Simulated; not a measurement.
# Fe10B6, a composed functional: a self-consistent calculation at fixed positions

Program: an electronic-structure code (development build), plane waves with its own PAW datasets. The cell is a known structure type with other elements put in, then strained and with its atoms displaced. It was generated, and needn't be a real material.

## Input

Lengths are in Å, energies in eV and positions fractional. Keys for the starting density, mixing and convergence are left out.

```yaml
crystal:
  lattice:
    - [3.09576, 5.269027, -0.007622]
    - [-3.094584, 5.268348, -0.042228]
    - [0.024091, -0.020035, 4.274773]
  atoms:
    - { symbol: Fe, position: [0.336144, 0.339061, 0.992876] }
    - { symbol: Fe, position: [0.675071, 0.670484, 0.481383] }
    - { symbol: Fe, position: [0.655763, 0.669288, 0.983358] }
    - { symbol: Fe, position: [0.348542, 0.320495, 0.49929] }
    - { symbol: Fe, position: [0.218506, 0.994294, 0.760032] }
    - { symbol: Fe, position: [0.011494, 0.226667, 0.241665] }
    - { symbol: Fe, position: [0.767698, 0.220364, 0.757523] }
    - { symbol: Fe, position: [0.76645, 0.994047, 0.242237] }
    - { symbol: Fe, position: [0.992816, 0.773797, 0.738824] }
    - { symbol: Fe, position: [0.23768, 0.779714, 0.24417] }
    - { symbol: B, position: [0.590505, 0.995073, 0.750431] }
    - { symbol: B, position: [0.987158, 0.604108, 0.243868] }
    - { symbol: B, position: [0.402012, 0.582535, 0.76577] }
    - { symbol: B, position: [0.394218, 0.003745, 0.252152] }
    - { symbol: B, position: [0.007149, 0.396715, 0.741256] }
    - { symbol: B, position: [0.58577, 0.410194, 0.241519] }
kpoints:
  mp_grid: { grid: [4, 4, 4], shift: [0.0, 0.0, 0.5] }
magnetization:
  spin_polarized: false
scf:
  occupations: { method: fermi_dirac }
  lower_state_search: "off"
hamiltonian:
  pseudopotentials: { kind: paw }
  xc: { exchange: r2scan, correlation: pbesol }
basis:
  ecutwfc: 500
```

## Result

- Free energy: -45837.4862 eV per cell, -2864.8429 eV per atom (its zero depends on the PAW datasets)
- Energy extrapolated to zero smearing: -45837.2219 eV per cell
- Valence electrons: 178
- k-points at the start of the run: 32
- Spin: not polarised

Electrons near each atom are the smooth valence density's integral over a sphere (radii in Å: Fe 1.40, B 1.15). The spheres may overlap, only waves up to 11 Å⁻¹ are summed, and the values aren't ionic charges.

| Atom | Electrons |
|---|---|
| Fe 1 | 17.08 |
| Fe 2 | 16.97 |
| Fe 3 | 17.00 |
| Fe 4 | 17.01 |
| Fe 5 | 16.37 |
| Fe 6 | 16.33 |
| Fe 7 | 16.35 |
| Fe 8 | 16.34 |
| Fe 9 | 16.35 |
| Fe 10 | 16.40 |
| B 11 | 3.13 |
| B 12 | 3.06 |
| B 13 | 3.13 |
| B 14 | 3.18 |
| B 15 | 3.00 |
| B 16 | 3.07 |

Long-wave Fourier components of the smooth valence density, as its integral over the cell times exp(-iG·r), in electrons:

| h k l | d, Å | Re | Im |
|---|---|---|---|
| 1 0 0 | 5.338 | 2.35 | 0.23 |
| 0 1 0 | 5.337 | 7.56 | 0.99 |
| 1 1 0 | 5.269 | 4.18 | 0.56 |
| 0 0 1 | 4.274 | 2.66 | 0.33 |
| 0 1 -1 | 3.360 | -0.69 | -0.53 |
| 1 0 1 | 3.345 | -1.53 | -0.18 |
| 1 1 -1 | 3.335 | 6.38 | -4.49 |
| 1 0 -1 | 3.329 | 0.31 | -2.61 |
| 0 1 1 | 3.313 | 0.63 | -0.99 |
| 1 1 1 | 3.304 | 0.13 | 0.22 |
| 1 -1 0 | 3.095 | 29.3 | -0.97 |
| 2 1 0 | 3.055 | 21.2 | -5.40 |
| 1 2 0 | 3.054 | 29.7 | -0.71 |
| 2 0 0 | 2.669 | -35.0 | -0.53 |

This state isn't known to be the ground state.
